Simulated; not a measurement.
# Na2Ag4, r2SCAN: a self-consistent calculation at fixed positions

Program: an electronic-structure code (development build), plane waves with its own PAW datasets. The cell is disordered. It was generated, and needn't be a real material.

## Input

Lengths are in Å, energies in eV and positions fractional. Keys for the starting density, mixing and convergence are left out.

```yaml
crystal:
  lattice:
    - [5.332568, 0.090345, 0.018618]
    - [-0.203773, 4.163799, 0.154932]
    - [-0.120134, 0.211657, 6.146146]
  atoms:
    - { symbol: Na, position: [0.138262, 0.993848, 0.852102] }
    - { symbol: Na, position: [0.455255, 0.515623, 0.62758] }
    - { symbol: Ag, position: [0.356551, 0.472815, 0.121792] }
    - { symbol: Ag, position: [0.141366, 0.979864, 0.385199] }
    - { symbol: Ag, position: [0.853825, 0.471791, 0.051713] }
    - { symbol: Ag, position: [0.640712, 0.960895, 0.287075] }
kpoints:
  mp_grid: { grid: [4, 4, 3], shift: [0.0, 0.0, 0.5] }
magnetization:
  spin_polarized: false
scf:
  occupations: { method: fermi_dirac, width: 0.0583 }
  lower_state_search: "off"
hamiltonian:
  pseudopotentials: { kind: paw }
  xc: r2scan
basis:
  ecutwfc: 500
```

## Result

- Free energy: -33391.9160 eV per cell, -5565.3193 eV per atom (its zero depends on the PAW datasets)
- Energy extrapolated to zero smearing: -33391.9056 eV per cell
- Valence electrons: 94
- k-points at the start of the run: 26
- Spin: not polarised

Electrons near each atom are the smooth valence density's integral over a sphere (radii in Å: Na 1.40, Ag 1.40). The spheres may overlap, only waves up to 11 Å⁻¹ are summed, and the values aren't ionic charges.

| Atom | Electrons |
|---|---|
| Na 1 | 8.38 |
| Na 2 | 8.30 |
| Ag 3 | 18.17 |
| Ag 4 | 18.07 |
| Ag 5 | 18.10 |
| Ag 6 | 18.12 |

Long-wave Fourier components of the smooth valence density, as its integral over the cell times exp(-iG·r), in electrons:

| h k l | d, Å | Re | Im |
|---|---|---|---|
| 0 0 1 | 6.134 | 11.0 | -32.8 |
| 1 0 0 | 5.330 | -2.74 | -8.12 |
| 0 1 0 | 4.159 | -0.12 | 1.38 |
| 1 0 -1 | 4.050 | -0.45 | 1.63 |
| 1 0 1 | 3.998 | 9.98 | 12.2 |
| 0 1 1 | 3.563 | -26.4 | -14.4 |
| 0 1 -1 | 3.333 | -27.8 | 1.29 |
| 1 -1 0 | 3.329 | 12.1 | -2.23 |
| 1 1 0 | 3.231 | 10.5 | -5.22 |
| 0 0 2 | 3.067 | -0.98 | -2.28 |
| 1 -1 -1 | 3.010 | -17.2 | -6.38 |
| 1 1 1 | 2.917 | 1.18 | 8.12 |
| 1 -1 1 | 2.848 | 1.85 | 3.56 |
| 1 1 -1 | 2.804 | -15.5 | -11.1 |

This state isn't known to be the ground state.
